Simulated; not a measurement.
# In2ZnSe4, r2SCAN: a self-consistent calculation at fixed positions

Program: an electronic-structure code (development build), plane waves with its own PAW datasets. The cell is a known structure type with other elements put in, then strained and with its atoms displaced. It was generated, and needn't be a real material.

## Input

Lengths are in Å, energies in eV and positions fractional. Keys for the starting density, mixing and convergence are left out.

```yaml
crystal:
  lattice:
    - [0.046062, 5.799508, 0.196727]
    - [5.827372, 0.046062, 0.0652]
    - [2.871538, 2.726122, -5.68912]
  atoms:
    - { symbol: In, position: [0.527984, 0.59215, 0.963321] }
    - { symbol: In, position: [0.752587, 0.235378, 0.502219] }
    - { symbol: Zn, position: [0.035693, 0.977696, 0.019175] }
    - { symbol: Se, position: [0.331903, 0.334099, 0.779685] }
    - { symbol: Se, position: [0.638666, 0.162241, 0.185653] }
    - { symbol: Se, position: [0.852724, 0.843193, 0.772287] }
    - { symbol: Se, position: [0.076824, 0.571989, 0.281389] }
kpoints:
  mp_grid: { grid: [4, 4, 3], shift: [0.5, 0.5, 0.5] }
magnetization:
  spin_polarized: false
scf:
  occupations: { method: fermi_dirac }
  lower_state_search: "off"
hamiltonian:
  pseudopotentials: { kind: paw }
  xc: r2scan
basis:
  ecutwfc: 500
```

## Result

- Free energy: -36463.1038 eV per cell, -5209.0148 eV per atom (its zero depends on the PAW datasets)
- Energy extrapolated to zero smearing: -36463.1037 eV per cell
- Valence electrons: 102
- k-points at the start of the run: 24
- Spin: not polarised

Electrons near each atom are the smooth valence density's integral over a sphere (radii in Å: In 1.40, Zn 1.40, Se 1.40). The spheres may overlap, only waves up to 11 Å⁻¹ are summed, and the values aren't ionic charges.

| Atom | Electrons |
|---|---|
| In 1 | 11.91 |
| In 2 | 11.59 |
| Zn 3 | 11.30 |
| Se 4 | 15.07 |
| Se 5 | 15.08 |
| Se 6 | 15.60 |
| Se 7 | 15.26 |

Long-wave Fourier components of the smooth valence density, as the integral over the cell of the density times exp(-iG·r), in electrons:

| h k l | d, Å | Re | Im |
|---|---|---|---|
| 0 0 1 | 5.809 | 17.7 | 2.30 |
| 1 0 0 | 5.327 | 4.88 | 13.2 |
| 0 1 0 | 5.253 | -2.08 | -9.51 |
| 0 1 1 | 5.163 | 0.29 | 13.7 |
| 1 0 1 | 5.048 | -2.54 | -11.7 |
| 1 1 1 | 4.137 | 7.80 | -7.63 |
| 1 -1 0 | 4.077 | 8.22 | -0.91 |
| 1 1 0 | 3.476 | 10.0 | 36.7 |
| 1 -1 -1 | 3.389 | 27.3 | -47.8 |
| 1 0 -1 | 3.324 | -7.25 | 0.20 |
| 1 -1 1 | 3.287 | 23.1 | 43.6 |
| 1 1 2 | 3.273 | 34.8 | -49.0 |
| 0 1 -1 | 3.258 | 10.1 | 5.40 |
| 0 1 2 | 3.193 | -2.07 | -14.1 |

This state isn't known to be the ground state.
